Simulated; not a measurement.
# Ir2CB2Ce, revPBE with spin-orbit coupling: a self-consistent calculation at fixed positions

Program: an electronic-structure code (development build), plane waves with its own PAW datasets. The cell is strained, with displaced atoms. It was generated, and needn't be a real material.

## Input

Lengths are in Å, energies in eV and positions fractional. Keys for the starting density, mixing and convergence are left out.

```yaml
crystal:
  lattice:
    - [-0.009648, 3.835908, 0.021016]
    - [3.658574, -0.009648, -0.008584]
    - [1.836013, 1.884855, -5.072295]
  atoms:
    - { symbol: Ir, position: [0.7416, 0.247589, 0.504352] }
    - { symbol: Ir, position: [0.239105, 0.766945, 0.483176] }
    - { symbol: C, position: [0.999179, 0.985789, 0.993462] }
    - { symbol: B, position: [0.134222, 0.11552, 0.740829] }
    - { symbol: B, position: [0.886943, 0.809594, 0.287858] }
    - { symbol: Ce, position: [0.478517, 0.51765, 0.99979] }
kpoints:
  mp_grid: { grid: [5, 5, 4], shift: [0.0, 0.5, 0.5] }
magnetization:
  noncollinear: true
  spin_orbit: true
scf:
  occupations: { method: fermi_dirac }
hamiltonian:
  pseudopotentials: { kind: paw_fr }
  xc: revpbe
basis:
  ecutwfc: 420
```

## Result

- Free energy: -31108.9269 eV per cell, -5184.8212 eV per atom (its zero depends on the PAW datasets)
- Energy extrapolated to zero smearing: -31108.8586 eV per cell
- Valence electrons: 56
- k-points at the start of the run: 50
- Spin: spinor wavefunctions, with every site's spin moment under 0.01 μB

Electrons near each atom are the smooth valence density's integral over a sphere (radii in Å: Ir 1.40, C 1.06, B 1.15, Ce 1.40). The spheres may overlap, only waves up to 11 Å⁻¹ are summed, and the values aren't ionic charges.

| Atom | Electrons |
|---|---|
| Ir 1 | 16.52 |
| Ir 2 | 16.52 |
| C 3 | 4.52 |
| B 4 | 3.98 |
| B 5 | 3.87 |
| Ce 6 | 9.46 |

Long-wave Fourier components of the smooth valence density, as its integral over the cell times exp(-iG·r), in electrons:

| h k l | d, Å | Re | Im |
|---|---|---|---|
| 0 0 1 | 5.078 | -16.8 | -0.89 |
| 1 0 0 | 3.602 | -0.38 | -0.98 |
| 1 0 1 | 3.575 | -2.74 | -1.18 |
| 0 1 1 | 3.447 | -0.31 | 1.36 |
| 0 1 0 | 3.437 | 0.37 | 1.27 |
| 1 -1 0 | 2.654 | -9.49 | -1.90 |
| 1 1 1 | 2.641 | -9.32 | -0.38 |
| 1 0 -1 | 2.552 | -1.89 | -0.59 |
| 0 0 2 | 2.539 | 19.4 | 1.92 |
| 1 0 2 | 2.524 | -0.59 | 0.57 |
| 0 1 2 | 2.490 | -3.83 | 0.61 |
| 0 1 -1 | 2.479 | -4.72 | -0.01 |
| 1 -1 -1 | 2.363 | 19.4 | 1.41 |
| 1 1 0 | 2.347 | 18.9 | 0.37 |

This state isn't known to be the ground state. An open f shell has many self-consistent states, and a run often ends in a higher one.
